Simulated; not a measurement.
# Sn2Co4Mn2, PBE: a self-consistent calculation at fixed positions

Program: an electronic-structure code (development build), plane waves with its own PAW datasets. The cell is a crystal's, with a point defect. It was generated, and needn't be a real material.

## Input

Lengths are in Å, energies in eV and positions fractional. Keys for the starting density, mixing and convergence are left out.

```yaml
crystal:
  lattice:
    - [-3.045245, -0.00169, 3.053834]
    - [3.090558, -0.007537, 3.099147]
    - [-0.005847, 6.149083, -0.009227]
  atoms:
    - { symbol: Sn, position: [0.96563, 0.008502, 0.5165] }
    - { symbol: Sn, position: [0.488536, 0.533061, 0.955032] }
    - { symbol: Co, position: [0.999975, 0.960335, 0.978262] }
    - { symbol: Mn, position: [0.49707, 0.528711, 0.50038] }
    - { symbol: Co, position: [0.991124, 0.513532, 0.236656] }
    - { symbol: Mn, position: [0.524976, 0.98008, 0.756241] }
    - { symbol: Co, position: [0.009268, 0.538575, 0.749674] }
    - { symbol: Co, position: [0.506863, 0.990095, 0.241023] }
kpoints:
  mp_grid: { grid: [4, 4, 3], shift: [0.5, 0.0, 0.5] }
magnetization:
  spin_polarized: false
scf:
  occupations: { method: fermi_dirac }
  lower_state_search: "off"
hamiltonian:
  pseudopotentials: { kind: paw }
  xc: pbe
basis:
  ecutwfc: 420
```

## Result

- Free energy: -40346.4069 eV per cell, -5043.3009 eV per atom (its zero depends on the PAW datasets)
- Energy extrapolated to zero smearing: -40346.0444 eV per cell
- Valence electrons: 126
- k-points at the start of the run: 24
- Spin: not polarised

Electrons near each atom are the smooth valence density's integral over a sphere (radii in Å: Sn 1.40, Co 1.39, Mn 1.40). The spheres may overlap, only waves up to 11 Å⁻¹ are summed, and the values aren't ionic charges.

| Atom | Electrons |
|---|---|
| Sn 1 | 12.49 |
| Sn 2 | 12.62 |
| Co 3 | 16.66 |
| Mn 4 | 14.41 |
| Co 5 | 16.46 |
| Mn 6 | 14.88 |
| Co 7 | 16.91 |
| Co 8 | 16.47 |

Long-wave Fourier components of the smooth valence density, as the integral over the cell of the density times exp(-iG·r), in electrons:

| h k l | d, Å | Re | Im |
|---|---|---|---|
| 0 0 1 | 6.149 | 4.26 | 4.76 |
| 0 1 0 | 4.377 | 0.34 | 14.7 |
| 1 0 0 | 4.313 | 4.22 | 3.82 |
| 0 1 -1 | 3.572 | 10.1 | 5.56 |
| 0 1 1 | 3.560 | 2.75 | 2.07 |
| 1 0 -1 | 3.532 | 6.57 | -4.76 |
| 1 0 1 | 3.530 | 7.21 | 0.28 |
| 1 1 0 | 3.076 | -9.10 | 5.95 |
| 0 0 2 | 3.075 | -10.6 | 3.37 |
| 1 -1 0 | 3.068 | -9.36 | 3.67 |
| 1 1 -1 | 2.754 | 3.60 | -4.75 |
| 1 1 1 | 2.748 | -4.43 | 9.47 |
| 1 -1 1 | 2.747 | -1.74 | 2.05 |
| 1 -1 -1 | 2.743 | 1.01 | -11.7 |

This state isn't known to be the ground state. Spin polarisation was switched off, and a magnetic state may lie much lower.
